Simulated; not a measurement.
# SiIr2, a composed functional +U: a self-consistent calculation at fixed positions

Program: an electronic-structure code (development build), plane waves with its own PAW datasets. The cell is a known structure type with other elements put in, at an estimated volume. It was generated, and needn't be a real material.

## Input

Lengths are in Å, energies in eV and positions fractional. Keys for the starting density, mixing and convergence are left out.

```yaml
crystal:
  lattice:
    - [0.0, 2.75715077, 2.75715077]
    - [2.75715077, 0.0, 2.75715077]
    - [2.75715077, 2.75715077, 0.0]
  atoms:
    - { symbol: Si, position: [0.0, 0.0, 0.0] }
    - { symbol: Ir, position: [0.25, 0.25, 0.25] }
    - { symbol: Ir, position: [0.75, 0.75, 0.75] }
kpoints:
  mp_grid: { grid: [6, 6, 6], shift: [0.0, 0.0, 0.0] }
magnetization:
  spin_polarized: false
scf:
  occupations: { method: fermi_dirac }
  lower_state_search: "off"
hamiltonian:
  pseudopotentials: { kind: paw }
  xc: { exchange: r2scan, correlation: pbe }
  hubbard:
    projectors: all-electron-ortho-atomic
    sites: [{ species: Ir, l: d, u_eff: 1.25 }]
basis:
  ecutwfc: 500
```

## Result

- Free energy: -24532.0629 eV per cell, -8177.3543 eV per atom (its zero depends on the PAW datasets)
- Energy extrapolated to zero smearing: -24532.0271 eV per cell
- Valence electrons: 38
- k-points at the start of the run: 16
- Spin: not polarised

Electrons near each atom are the smooth valence density's integral over a sphere (radii in Å: Si 1.40, Ir 1.40). The spheres may overlap, only waves up to 11 Å⁻¹ are summed, and the values aren't ionic charges.

| Atom | Electrons |
|---|---|
| Si 1 | 4.78 |
| Ir 2 | 16.45 |
| Ir 3 | 16.45 |

Eigenvalues of the Hubbard occupation matrices (for one spin):

- Ir 2 5d: 0.74 0.74 0.87 0.87 0.87
- Ir 3 5d: 0.74 0.74 0.87 0.87 0.87

Long-wave Fourier components of the smooth valence density, as the integral over the cell of the density times exp(-iG·r), in electrons:

| h k l | d, Å | Re | Im |
|---|---|---|---|
| 0 0 1 | 3.184 | 1.27 | 0.00 |
| 0 1 0 | 3.184 | 1.27 | 0.00 |
| 1 0 0 | 3.184 | 1.27 | 0.00 |
| 1 1 1 | 3.184 | 1.27 | 0.00 |
| 0 1 1 | 2.757 | -17.4 | 0.00 |
| 1 0 1 | 2.757 | -17.4 | 0.00 |
| 1 1 0 | 2.757 | -17.4 | 0.00 |
| 1 2 1 | 1.950 | 10.9 | 0.00 |
| 2 1 1 | 1.950 | 10.9 | 0.00 |
| 0 1 -1 | 1.950 | 10.9 | 0.00 |
| 1 0 -1 | 1.950 | 10.9 | 0.00 |
| 1 1 2 | 1.950 | 10.9 | 0.00 |
| 1 -1 0 | 1.950 | 10.9 | 0.00 |
| 0 1 2 | 1.663 | -0.31 | 0.00 |

This state isn't known to be the ground state.
